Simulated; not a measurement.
# TlSc3Si, r2SCAN0: a self-consistent calculation at fixed positions

Program: an electronic-structure code (development build), plane waves with its own PAW datasets. The cell is a known structure type with other elements put in, then strained and with its atoms displaced. It was generated, and needn't be a real material.

## Input

Lengths are in Å, energies in eV and positions fractional. Keys for the starting density, mixing and convergence are left out.

```yaml
crystal:
  lattice:
    - [4.703215, 0.049649, -0.021751]
    - [0.049649, 4.725599, -0.076338]
    - [-0.021751, -0.076338, 4.775729]
  atoms:
    - { symbol: Tl, position: [0.999121, 0.99774, 0.990391] }
    - { symbol: Sc, position: [0.990993, 0.484267, 0.525441] }
    - { symbol: Sc, position: [0.51857, 0.000247, 0.486331] }
    - { symbol: Sc, position: [0.517139, 0.497487, 0.997893] }
    - { symbol: Si, position: [0.48905, 0.503307, 0.502739] }
kpoints:
  mp_grid: { grid: [2, 2, 2], shift: [0, 0, 0] }
magnetization:
  spin_polarized: false
scf:
  occupations: { method: fermi_dirac }
hamiltonian:
  pseudopotentials: { kind: paw }
  xc: r2scan0
basis:
  ecutwfc: 500
```

## Result

The hybrid ran on the mesh above. Its free energy and density were then corrected to a 4×4×4 mesh, by adding the change that an r2SCAN run showed between the two meshes.

- Free energy: -18515.3897 eV per cell, -3703.0779 eV per atom (its zero depends on the PAW datasets)
- Valence electrons: 50
- k-points at the start of the run: 8
- Spin: not polarised

Electrons near each atom are the smooth valence density's integral over a sphere (radii in Å: Tl 1.40, Sc 1.40, Si 1.40). The spheres may overlap, only waves up to 11 Å⁻¹ are summed, and the values aren't ionic charges.

| Atom | Electrons |
|---|---|
| Tl 1 | 11.39 |
| Sc 2 | 9.68 |
| Sc 3 | 9.66 |
| Sc 4 | 9.63 |
| Si 5 | 4.31 |

Long-wave Fourier components of the smooth valence density, as its integral over the cell times exp(-iG·r), in electrons:

| h k l | d, Å | Re | Im |
|---|---|---|---|
| 0 0 1 | 4.774 | -1.00 | 1.39 |
| 0 1 0 | 4.723 | -1.07 | -0.79 |
| 1 0 0 | 4.702 | -1.00 | 2.26 |
| 0 1 -1 | 3.413 | 2.53 | 1.99 |
| 1 1 0 | 3.368 | 2.75 | -0.66 |
| 1 0 -1 | 3.365 | 2.70 | -2.31 |
| 1 0 1 | 3.336 | 2.64 | 1.68 |
| 0 1 1 | 3.305 | 2.53 | -0.66 |
| 1 -1 0 | 3.298 | 2.50 | 0.26 |
| 1 1 -1 | 2.790 | 22.5 | -0.29 |
| 1 -1 1 | 2.734 | 22.4 | -1.67 |
| 1 1 1 | 2.715 | 22.4 | -0.18 |
| 1 -1 -1 | 2.693 | 22.0 | -1.73 |
| 0 0 2 | 2.387 | 20.1 | -0.02 |

This state isn't known to be the ground state.
